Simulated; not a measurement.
# Ba2Bi2Re6, a composed functional: a self-consistent calculation at fixed positions

Program: an electronic-structure code (development build), plane waves with its own PAW datasets. The cell is a known structure type with other elements put in, at an estimated volume. It was generated, and needn't be a real material.

## Input

Lengths are in Å, energies in eV and positions fractional. Keys for the starting density, mixing and convergence are left out.

```yaml
crystal:
  lattice:
    - [3.33978069, 1.92822314, 5.41882637]
    - [-3.33978069, 1.92822314, 5.41882637]
    - [0.0, -3.85644526, 5.41882637]
  atoms:
    - { symbol: Ba, position: [0.2503, 0.2503, 0.2503] }
    - { symbol: Ba, position: [0.7497, 0.7497, 0.7497] }
    - { symbol: Bi, position: [0.0, 0.0, 0.0] }
    - { symbol: Bi, position: [0.5, 0.5, 0.5] }
    - { symbol: Re, position: [0.7936, 0.7001, 0.2629] }
    - { symbol: Re, position: [0.2629, 0.7936, 0.7001] }
    - { symbol: Re, position: [0.7001, 0.2629, 0.7936] }
    - { symbol: Re, position: [0.2064, 0.2999, 0.7371] }
    - { symbol: Re, position: [0.7371, 0.2064, 0.2999] }
    - { symbol: Re, position: [0.2999, 0.7371, 0.2064] }
kpoints:
  mp_grid: { grid: [4, 4, 4], shift: [0.5, 0.5, 0.5] }
magnetization:
  spin_polarized: false
scf:
  occupations: { method: fermi_dirac }
  lower_state_search: "off"
hamiltonian:
  pseudopotentials: { kind: paw }
  xc: { exchange: r2scan, correlation: pbe }
basis:
  ecutwfc: 500
```

## Result

- Free energy: -101986.4874 eV per cell, -10198.6487 eV per atom (its zero depends on the PAW datasets)
- Energy extrapolated to zero smearing: -101986.2202 eV per cell
- Valence electrons: 140
- k-points at the start of the run: 12
- Spin: not polarised

Electrons near each atom are the smooth valence density's integral over a sphere (radii in Å: Ba 1.40, Bi 1.40, Re 1.40). The spheres may overlap, only waves up to 11 Å⁻¹ are summed, and the values aren't ionic charges.

| Atom | Electrons |
|---|---|
| Ba 1 | 7.57 |
| Ba 2 | 7.57 |
| Bi 3 | 14.18 |
| Bi 4 | 14.48 |
| Re 5 | 13.86 |
| Re 6 | 13.86 |
| Re 7 | 13.86 |
| Re 8 | 13.86 |
| Re 9 | 13.86 |
| Re 10 | 13.86 |

Long-wave Fourier components of the smooth valence density, as its integral over the cell times exp(-iG·r), in electrons:

| h k l | d, Å | Re | Im |
|---|---|---|---|
| 0 1 0 | 5.450 | -3.00 | 0.00 |
| 0 0 1 | 5.450 | -3.00 | 0.00 |
| 1 0 0 | 5.450 | -3.00 | 0.00 |
| 1 1 1 | 5.419 | 3.16 | 0.00 |
| 1 1 0 | 4.713 | 31.1 | 0.00 |
| 0 1 1 | 4.713 | 31.1 | 0.00 |
| 1 0 1 | 4.713 | 31.1 | 0.00 |
| 0 1 -1 | 3.340 | 6.06 | 0.00 |
| 1 0 -1 | 3.340 | 6.06 | 0.00 |
| 1 -1 0 | 3.340 | 6.06 | 0.00 |
| 1 2 1 | 3.325 | 8.69 | 0.00 |
| 2 1 1 | 3.325 | 8.69 | 0.00 |
| 1 1 2 | 3.325 | 8.69 | 0.00 |
| 1 1 -1 | 2.848 | -0.20 | 0.00 |

This state isn't known to be the ground state.
